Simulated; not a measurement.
# Mn12Sn4N4, a composed functional: a self-consistent calculation at fixed positions

Program: an electronic-structure code (development build), plane waves with its own PAW datasets. The cell is a crystal's, with a point defect. It was generated, and needn't be a real material.

## Input

Lengths are in Å, energies in eV and positions fractional. Keys for the starting density, mixing and convergence are left out.

```yaml
crystal:
  lattice:
    - [8.038898, 4.178523, 0.07658]
    - [0.093933, 8.16918, 0.002502]
    - [0.037664, 0.001251, 4.138681]
  atoms:
    - { symbol: Mn, position: [0.01106, 0.994769, 0.06873] }
    - { symbol: Sn, position: [0.991237, 0.497453, 0.060124] }
    - { symbol: Sn, position: [0.513603, 0.232375, 0.000848] }
    - { symbol: Sn, position: [0.526907, 0.748992, 0.013548] }
    - { symbol: Mn, position: [0.995263, 0.242491, 0.437278] }
    - { symbol: Mn, position: [0.008703, 0.763079, 0.477406] }
    - { symbol: Mn, position: [0.509951, 0.038051, 0.498384] }
    - { symbol: Mn, position: [0.521052, 0.450137, 0.504129] }
    - { symbol: Sn, position: [0.257483, 0.377529, 0.515291] }
    - { symbol: Mn, position: [0.233215, 0.877952, 0.468456] }
    - { symbol: Mn, position: [0.760647, 0.100341, 0.578628] }
    - { symbol: Mn, position: [0.773098, 0.591607, 0.484469] }
    - { symbol: Mn, position: [0.257369, 0.125459, 0.926395] }
    - { symbol: Mn, position: [0.236553, 0.653284, 0.01317] }
    - { symbol: Mn, position: [0.757874, 0.360212, 0.968216] }
    - { symbol: Mn, position: [0.737779, 0.873646, 0.032036] }
    - { symbol: "N", position: [0.277023, 0.114978, 0.520429] }
    - { symbol: "N", position: [0.233272, 0.590796, 0.492273] }
    - { symbol: "N", position: [0.753752, 0.381341, 0.467442] }
    - { symbol: "N", position: [0.743904, 0.887938, 0.515228] }
kpoints:
  mp_grid: { grid: [3, 3, 4], shift: [0.5, 0.5, 0.5] }
magnetization:
  spin_polarized: false
scf:
  occupations: { method: fermi_dirac }
  lower_state_search: "off"
hamiltonian:
  pseudopotentials: { kind: paw }
  xc:
    exchange: { pbe: { weight: 1.0, kappa: 0.568, mu: 0.1049 } }
    correlation: lyp
basis:
  ecutwfc: 420
```

## Result

- Free energy: -71447.1021 eV per cell, -3572.3551 eV per atom (its zero depends on the PAW datasets)
- Energy extrapolated to zero smearing: -71446.5785 eV per cell
- Valence electrons: 256
- k-points at the start of the run: 18
- Spin: not polarised

Electrons near each atom are the smooth valence density's integral over a sphere (radii in Å: Mn 1.40, Sn 1.40, N 1.02). The spheres may overlap, only waves up to 11 Å⁻¹ are summed, and the values aren't ionic charges.

| Atom | Electrons |
|---|---|
| Mn 1 | 14.38 |
| Sn 2 | 12.51 |
| Sn 3 | 12.61 |
| Sn 4 | 12.30 |
| Mn 5 | 14.79 |
| Mn 6 | 14.96 |
| Mn 7 | 15.32 |
| Mn 8 | 14.73 |
| Sn 9 | 13.50 |
| Mn 10 | 14.42 |
| Mn 11 | 14.96 |
| Mn 12 | 15.03 |
| Mn 13 | 15.19 |
| Mn 14 | 14.57 |
| Mn 15 | 14.66 |
| Mn 16 | 14.77 |
| N 17 | 5.15 |
| N 18 | 5.37 |
| N 19 | 5.07 |
| N 20 | 5.01 |

Long-wave Fourier components of the smooth valence density, as its integral over the cell times exp(-iG·r), in electrons:

| h k l | d, Å | Re | Im |
|---|---|---|---|
| 1 0 0 | 7.989 | 5.37 | 6.81 |
| 1 1 0 | 7.342 | 3.16 | 6.21 |
| 0 1 0 | 7.205 | 8.00 | -6.86 |
| 2 1 0 | 4.510 | 12.6 | -12.0 |
| 1 -1 0 | 4.415 | -5.22 | -13.8 |
| 0 0 1 | 4.138 | -20.5 | -8.60 |
| 1 2 0 | 4.084 | -20.2 | 8.75 |
| 2 0 0 | 3.995 | -19.4 | -8.69 |
| 1 0 1 | 3.703 | -2.01 | -14.0 |
| 2 2 0 | 3.671 | 1.57 | 3.30 |
| 1 0 -1 | 3.647 | -0.41 | 14.1 |
| 1 1 1 | 3.619 | -6.38 | -8.73 |
| 0 2 0 | 3.603 | 4.58 | 1.28 |
| 0 1 -1 | 3.601 | -9.09 | 2.72 |

This state isn't known to be the ground state.
